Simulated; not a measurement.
# Cu4Te6Hf2, PBE: a self-consistent calculation at fixed positions

Program: an electronic-structure code (development build), plane waves with its own PAW datasets. The cell is a slab in vacuum. It was generated, and needn't be a real material.

## Input

Lengths are in Å, energies in eV and positions fractional. Keys for the starting density, mixing and convergence are left out.

```yaml
crystal:
  lattice:
    - [4.079313, 0.0, 0.0]
    - [-0.107535, -7.280401, 0.0]
    - [0.0, 0.0, 21.078444]
  atoms:
    - { symbol: Cu, position: [0.522743, 0.258165, 0.440363] }
    - { symbol: Cu, position: [0.982852, 0.870092, 0.041868] }
    - { symbol: Te, position: [0.009026, 0.472311, 0.400893] }
    - { symbol: Te, position: [0.541953, 0.649854, 0.073054] }
    - { symbol: Te, position: [0.015896, 0.854832, 0.248396] }
    - { symbol: Te, position: [0.52944, 0.297245, 0.245262] }
    - { symbol: Cu, position: [0.002514, 0.507495, 0.280661] }
    - { symbol: Cu, position: [0.490052, 0.626396, 0.209601] }
    - { symbol: Te, position: [0.495113, 0.911518, 0.405076] }
    - { symbol: Te, position: [0.001776, 0.195798, 0.083072] }
    - { symbol: Hf, position: [0.969101, 0.140327, 0.344595] }
    - { symbol: Hf, position: [0.492072, 0.981924, 0.144177] }
kpoints:
  mp_grid: { grid: [5, 3, 1], shift: [0.5, 0.5, 0.0] }
magnetization:
  spin_polarized: false
scf:
  occupations: { method: fermi_dirac, width: 0.0103 }
  lower_state_search: "off"
hamiltonian:
  pseudopotentials: { kind: paw }
  xc: pbe
basis:
  ecutwfc: 420
```

## Result

- Free energy: -99826.8746 eV per cell, -8318.9062 eV per atom (its zero depends on the PAW datasets)
- Energy extrapolated to zero smearing: -99826.8746 eV per cell
- Valence electrons: 224
- k-points at the start of the run: 8
- Spin: not polarised

Electrons near each atom are the smooth valence density's integral over a sphere (radii in Å: Cu 1.40, Te 1.40, Hf 1.40). The spheres may overlap, only waves up to 11 Å⁻¹ are summed, and the values aren't ionic charges.

| Atom | Electrons |
|---|---|
| Cu 1 | 18.36 |
| Cu 2 | 18.44 |
| Te 3 | 14.24 |
| Te 4 | 14.14 |
| Te 5 | 14.21 |
| Te 6 | 14.23 |
| Cu 7 | 18.64 |
| Cu 8 | 18.49 |
| Te 9 | 14.15 |
| Te 10 | 14.20 |
| Hf 11 | 23.89 |
| Hf 12 | 23.80 |

Long-wave Fourier components of the smooth valence density, as the integral over the cell of the density times exp(-iG·r), in electrons:

| h k l | d, Å | Re | Im |
|---|---|---|---|
| 0 0 1 | 21.078 | 5.84 | -155 |
| 0 0 2 | 10.539 | -22.0 | 2.30 |
| 0 1 0 | 7.280 | 18.6 | -6.07 |
| 0 0 3 | 7.026 | 12.3 | -43.3 |
| 0 1 1 | 6.881 | 12.8 | 32.4 |
| 0 1 -1 | 6.881 | 21.1 | 44.2 |
| 0 1 2 | 5.990 | 54.8 | -18.5 |
| 0 1 -2 | 5.990 | -16.9 | 12.3 |
| 0 0 4 | 5.270 | -8.60 | -5.33 |
| 0 1 3 | 5.056 | -15.3 | -41.0 |
| 0 1 -3 | 5.056 | 12.5 | 26.5 |
| 0 1 4 | 4.269 | -31.8 | 13.7 |
| 0 1 -4 | 4.269 | -37.2 | 24.8 |
| 0 0 5 | 4.216 | 11.8 | -45.9 |

This state isn't known to be the ground state.
